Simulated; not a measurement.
# Er4As4Te4, a composed functional: a self-consistent calculation at fixed positions

Program: an electronic-structure code (development build), plane waves with its own PAW datasets. The cell is strained, with displaced atoms. It was generated, and needn't be a real material.

## Input

Lengths are in Å, energies in eV and positions fractional. Keys for the starting density, mixing and convergence are left out.

```yaml
crystal:
  lattice:
    - [7.773543, 0.04519, 0.031752]
    - [0.024318, 4.061994, -0.090658]
    - [0.041589, -0.220665, 9.946362]
  atoms:
    - { symbol: Er, position: [0.2597, 0.221587, 0.320356] }
    - { symbol: Er, position: [0.250403, 0.758184, 0.858762] }
    - { symbol: Er, position: [0.741535, 0.198476, 0.112642] }
    - { symbol: Er, position: [0.794894, 0.826987, 0.633597] }
    - { symbol: As, position: [0.097737, 0.262081, 0.02404] }
    - { symbol: As, position: [0.373464, 0.79167, 0.557229] }
    - { symbol: As, position: [0.603095, 0.193938, 0.451273] }
    - { symbol: As, position: [0.905813, 0.688261, 0.979094] }
    - { symbol: Te, position: [0.082335, 0.218276, 0.648417] }
    - { symbol: Te, position: [0.426764, 0.769883, 0.131266] }
    - { symbol: Te, position: [0.555875, 0.290469, 0.880918] }
    - { symbol: Te, position: [0.925386, 0.824366, 0.36715] }
kpoints:
  mp_grid: { grid: [3, 5, 2], shift: [0.5, 0.5, 0.5] }
magnetization:
  spin_polarized: false
scf:
  occupations: { method: fermi_dirac, width: 0.0599 }
  lower_state_search: standard
hamiltonian:
  pseudopotentials: { kind: paw }
  xc: { exchange: r2scan, correlation: pbe }
basis:
  ecutwfc: 500
```

## Result

- Free energy: -95822.8674 eV per cell, -7985.2390 eV per atom (its zero depends on the PAW datasets)
- Energy extrapolated to zero smearing: -95822.4933 eV per cell
- Valence electrons: 212
- k-points at the start of the run: 15
- Spin: not polarised

Electrons near each atom are the smooth valence density's integral over a sphere (radii in Å: Er 1.40, As 1.40, Te 1.40). The spheres may overlap, only waves up to 11 Å⁻¹ are summed, and the values aren't ionic charges.

| Atom | Electrons |
|---|---|
| Er 1 | 19.89 |
| Er 2 | 19.98 |
| Er 3 | 20.05 |
| Er 4 | 19.98 |
| As 5 | 14.21 |
| As 6 | 13.86 |
| As 7 | 13.93 |
| As 8 | 14.24 |
| Te 9 | 14.24 |
| Te 10 | 14.27 |
| Te 11 | 14.24 |
| Te 12 | 14.19 |

Long-wave Fourier components of the smooth valence density, as its integral over the cell times exp(-iG·r), in electrons:

| h k l | d, Å | Re | Im |
|---|---|---|---|
| 0 0 1 | 9.939 | 9.67 | -0.16 |
| 1 0 0 | 7.773 | 4.26 | -4.67 |
| 1 0 1 | 6.149 | 5.96 | 4.71 |
| 1 0 -1 | 6.097 | 1.28 | -7.69 |
| 0 0 2 | 4.969 | 25.0 | -5.20 |
| 1 0 2 | 4.203 | 30.6 | 11.7 |
| 1 0 -2 | 4.170 | -28.9 | 21.5 |
| 0 1 0 | 4.059 | 25.2 | -2.09 |
| 2 0 0 | 3.886 | -24.3 | 10.7 |
| 0 1 -1 | 3.817 | 7.34 | -0.59 |
| 0 1 1 | 3.700 | -45.7 | -10.8 |
| 2 0 1 | 3.630 | 11.0 | -6.09 |
| 1 1 0 | 3.616 | 2.40 | 12.3 |
| 2 0 -1 | 3.609 | -7.66 | -9.59 |

This state isn't known to be the ground state.
